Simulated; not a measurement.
# ScGa2, PBE: a self-consistent calculation at fixed positions

Program: an electronic-structure code (development build), plane waves with its own PAW datasets. The cell is a known structure type with other elements put in, then strained and with its atoms displaced. It was generated, and needn't be a real material.

## Input

Lengths are in Å, energies in eV and positions fractional. Keys for the starting density, mixing and convergence are left out.

```yaml
crystal:
  lattice:
    - [4.049495, -0.007334, -0.013079]
    - [-2.031099, 3.45247, 0.006047]
    - [-0.012813, -0.000557, 3.913798]
  atoms:
    - { symbol: Sc, position: [0.998806, 0.981694, 0.979391] }
    - { symbol: Ga, position: [0.286955, 0.660447, 0.470015] }
    - { symbol: Ga, position: [0.691194, 0.337732, 0.466428] }
kpoints:
  mp_grid: { grid: [5, 5, 5], shift: [0.0, 0.0, 0.0] }
magnetization:
  spin_polarized: false
scf:
  occupations: { method: fermi_dirac }
  lower_state_search: "off"
hamiltonian:
  pseudopotentials: { kind: paw }
  xc: pbe
basis:
  ecutwfc: 420
```

## Result

- Free energy: -9702.6719 eV per cell, -3234.2240 eV per atom (its zero depends on the PAW datasets)
- Energy extrapolated to zero smearing: -9702.6529 eV per cell
- Valence electrons: 37
- k-points at the start of the run: 63
- Spin: not polarised

Electrons near each atom are the smooth valence density's integral over a sphere (radii in Å: Sc 1.40, Ga 1.40). The spheres may overlap, only waves up to 11 Å⁻¹ are summed, and the values aren't ionic charges.

| Atom | Electrons |
|---|---|
| Sc 1 | 9.45 |
| Ga 2 | 12.52 |
| Ga 3 | 12.52 |

Long-wave Fourier components of the smooth valence density, as its integral over the cell times exp(-iG·r), in electrons:

| h k l | d, Å | Re | Im |
|---|---|---|---|
| 0 0 1 | 3.914 | -12.6 | -3.11 |
| 1 -1 0 | 3.498 | -5.85 | -1.59 |
| 1 0 0 | 3.486 | 1.26 | -0.35 |
| 0 1 0 | 3.449 | -3.41 | 0.76 |
| 1 -1 -1 | 2.615 | 16.4 | -2.81 |
| 1 0 -1 | 2.611 | 10.2 | -1.29 |
| 1 -1 1 | 2.601 | 15.9 | 2.92 |
| 1 0 1 | 2.596 | 10.4 | 2.10 |
| 0 1 -1 | 2.588 | 14.3 | -1.80 |
| 0 1 1 | 2.587 | 13.8 | 3.09 |
| 2 -1 0 | 2.025 | 16.7 | 1.25 |
| 1 -2 0 | 2.002 | 17.6 | -0.12 |
| 1 1 0 | 1.996 | 17.2 | 1.48 |
| 0 0 2 | 1.957 | 16.3 | 6.30 |

This state isn't known to be the ground state.
